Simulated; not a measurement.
# Te5Rb2Hf2Ag2, PBE: a self-consistent calculation at fixed positions

Program: an electronic-structure code (development build), plane waves with its own PAW datasets. The cell is a crystal's, with a point defect. It was generated, and needn't be a real material.

## Input

Lengths are in Å, energies in eV and positions fractional. Keys for the starting density, mixing and convergence are left out.

```yaml
crystal:
  lattice:
    - [9.163625, -0.272603, 0.073851]
    - [-0.127761, 4.140197, 0.051647]
    - [-3.971084, 0.244498, 10.334139]
  atoms:
    - { symbol: Te, position: [0.097133, 0.760163, 0.856506] }
    - { symbol: Rb, position: [0.729727, 0.259608, 0.700436] }
    - { symbol: Rb, position: [0.253241, 0.756793, 0.279515] }
    - { symbol: Te, position: [0.462188, 0.270458, 0.131632] }
    - { symbol: Te, position: [0.547133, 0.760452, 0.875465] }
    - { symbol: Hf, position: [0.691682, 0.762669, 0.171431] }
    - { symbol: Hf, position: [0.291988, 0.243708, 0.834636] }
    - { symbol: Te, position: [0.729427, 0.760146, 0.424788] }
    - { symbol: Te, position: [0.26822, 0.243516, 0.568647] }
    - { symbol: Ag, position: [0.078555, 0.774166, 0.593502] }
    - { symbol: Ag, position: [0.923461, 0.253388, 0.40029] }
kpoints:
  mp_grid: { grid: [2, 4, 2], shift: [0.5, 0.0, 0.0] }
magnetization:
  spin_polarized: false
scf:
  occupations: { method: fermi_dirac }
  lower_state_search: "off"
hamiltonian:
  pseudopotentials: { kind: paw }
  xc: pbe
basis:
  ecutwfc: 420
```

## Result

- Free energy: -88063.5818 eV per cell, -8005.7802 eV per atom (its zero depends on the PAW datasets)
- Energy extrapolated to zero smearing: -88063.5210 eV per cell
- Valence electrons: 188
- k-points at the start of the run: 8
- Spin: not polarised

Electrons near each atom are the smooth valence density's integral over a sphere (radii in Å: Te 1.40, Rb 1.40, Hf 1.40, Ag 1.40). The spheres may overlap, only waves up to 11 Å⁻¹ are summed, and the values aren't ionic charges.

| Atom | Electrons |
|---|---|
| Te 1 | 14.25 |
| Rb 2 | 7.46 |
| Rb 3 | 7.45 |
| Te 4 | 14.22 |
| Te 5 | 14.18 |
| Hf 6 | 23.75 |
| Hf 7 | 23.82 |
| Te 8 | 14.23 |
| Te 9 | 14.19 |
| Ag 10 | 18.08 |
| Ag 11 | 18.02 |

Long-wave Fourier components of the smooth valence density, as its integral over the cell times exp(-iG·r), in electrons:

| h k l | d, Å | Re | Im |
|---|---|---|---|
| 0 0 1 | 10.363 | -6.49 | 9.58 |
| 1 0 0 | 8.573 | -4.66 | -8.69 |
| 1 0 -1 | 8.154 | -90.4 | -17.0 |
| 1 0 1 | 5.699 | 6.74 | 4.70 |
| 1 0 -2 | 5.338 | 7.01 | -12.8 |
| 0 0 2 | 5.182 | -10.9 | 13.5 |
| 2 0 -1 | 4.565 | 0.44 | -9.28 |
| 2 0 0 | 4.286 | -26.1 | -17.7 |
| 0 1 0 | 4.134 | 5.51 | 11.5 |
| 2 0 -2 | 4.077 | 33.8 | 2.82 |
| 1 0 2 | 3.875 | 20.2 | 11.4 |
| 0 1 1 | 3.873 | 11.5 | 9.68 |
| 0 1 -1 | 3.807 | -14.3 | 5.06 |
| 1 -1 0 | 3.795 | 36.9 | -8.16 |

This state isn't known to be the ground state.
